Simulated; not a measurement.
# Hf8Bi8, a composed functional: a self-consistent calculation at fixed positions

Program: an electronic-structure code (development build), plane waves with its own PAW datasets. The cell is a known structure type with other elements put in, at an estimated volume. It was generated, and needn't be a real material.

## Input

Lengths are in Å, energies in eV and positions fractional. Keys for the starting density, mixing and convergence are left out.

```yaml
crystal:
  lattice:
    - [4.467044, 3.695431, 0.0]
    - [4.467044, -3.695431, 0.0]
    - [0.0, 0.0, -10.940076]
  atoms:
    - { symbol: Hf, position: [0.108, 0.892, 0.725] }
    - { symbol: Hf, position: [0.892, 0.108, 0.225] }
    - { symbol: Hf, position: [0.65, 0.35, 0.725] }
    - { symbol: Hf, position: [0.35, 0.65, 0.225] }
    - { symbol: Hf, position: [0.399, 0.149, 0.553] }
    - { symbol: Hf, position: [0.601, 0.851, 0.053] }
    - { symbol: Hf, position: [0.851, 0.601, 0.553] }
    - { symbol: Hf, position: [0.149, 0.399, 0.053] }
    - { symbol: Bi, position: [0.108, 0.892, 0.0] }
    - { symbol: Bi, position: [0.892, 0.108, 0.5] }
    - { symbol: Bi, position: [0.65, 0.35, 0.0] }
    - { symbol: Bi, position: [0.35, 0.65, 0.5] }
    - { symbol: Bi, position: [0.399, 0.149, 0.278] }
    - { symbol: Bi, position: [0.601, 0.851, 0.778] }
    - { symbol: Bi, position: [0.851, 0.601, 0.278] }
    - { symbol: Bi, position: [0.149, 0.399, 0.778] }
kpoints:
  mp_grid: { grid: [3, 3, 2], shift: [0.0, 0.0, 0.5] }
magnetization:
  spin_polarized: false
scf:
  occupations: { method: fermi_dirac, width: 0.058 }
  lower_state_search: "off"
hamiltonian:
  pseudopotentials: { kind: paw }
  xc: { exchange: r2scan, correlation: pbesol }
basis:
  ecutwfc: 500
```

## Result

- Free energy: -225364.7829 eV per cell, -14085.2989 eV per atom (its zero depends on the PAW datasets)
- Energy extrapolated to zero smearing: -225364.6912 eV per cell
- Valence electrons: 328
- k-points at the start of the run: 4
- Spin: not polarised

Electrons near each atom are the smooth valence density's integral over a sphere (radii in Å: Hf 1.40, Bi 1.40). The spheres may overlap, only waves up to 11 Å⁻¹ are summed, and the values aren't ionic charges.

| Atom | Electrons |
|---|---|
| Hf 1 | 24.10 |
| Hf 2 | 24.10 |
| Hf 3 | 24.23 |
| Hf 4 | 24.23 |
| Hf 5 | 24.14 |
| Hf 6 | 24.14 |
| Hf 7 | 24.14 |
| Hf 8 | 24.14 |
| Bi 9 | 13.22 |
| Bi 10 | 13.22 |
| Bi 11 | 13.17 |
| Bi 12 | 13.17 |
| Bi 13 | 13.19 |
| Bi 14 | 13.19 |
| Bi 15 | 13.19 |
| Bi 16 | 13.19 |

Long-wave Fourier components of the smooth valence density, as its integral over the cell times exp(-iG·r), in electrons:

| h k l | d, Å | Re | Im |
|---|---|---|---|
| 0 1 0 | 5.695 | -1.56 | 0.00 |
| 1 0 0 | 5.695 | -1.56 | 0.00 |
| 0 0 2 | 5.470 | -12.0 | -67.4 |
| 0 1 1 | 5.051 | 6.19 | 6.80 |
| 0 1 -1 | 5.051 | -6.19 | 6.80 |
| 1 0 1 | 5.051 | -6.19 | -6.80 |
| 1 0 -1 | 5.051 | 6.19 | -6.80 |
| 1 1 0 | 4.467 | 5.82 | 0.00 |
| 0 1 2 | 3.945 | -6.14 | 1.51 |
| 0 1 -2 | 3.945 | -6.14 | -1.51 |
| 1 0 2 | 3.945 | -6.14 | 1.51 |
| 1 0 -2 | 3.945 | -6.14 | -1.51 |
| 1 -1 0 | 3.695 | -5.74 | 0.00 |
| 1 -1 1 | 3.501 | 61.7 | 54.9 |

This state isn't known to be the ground state.
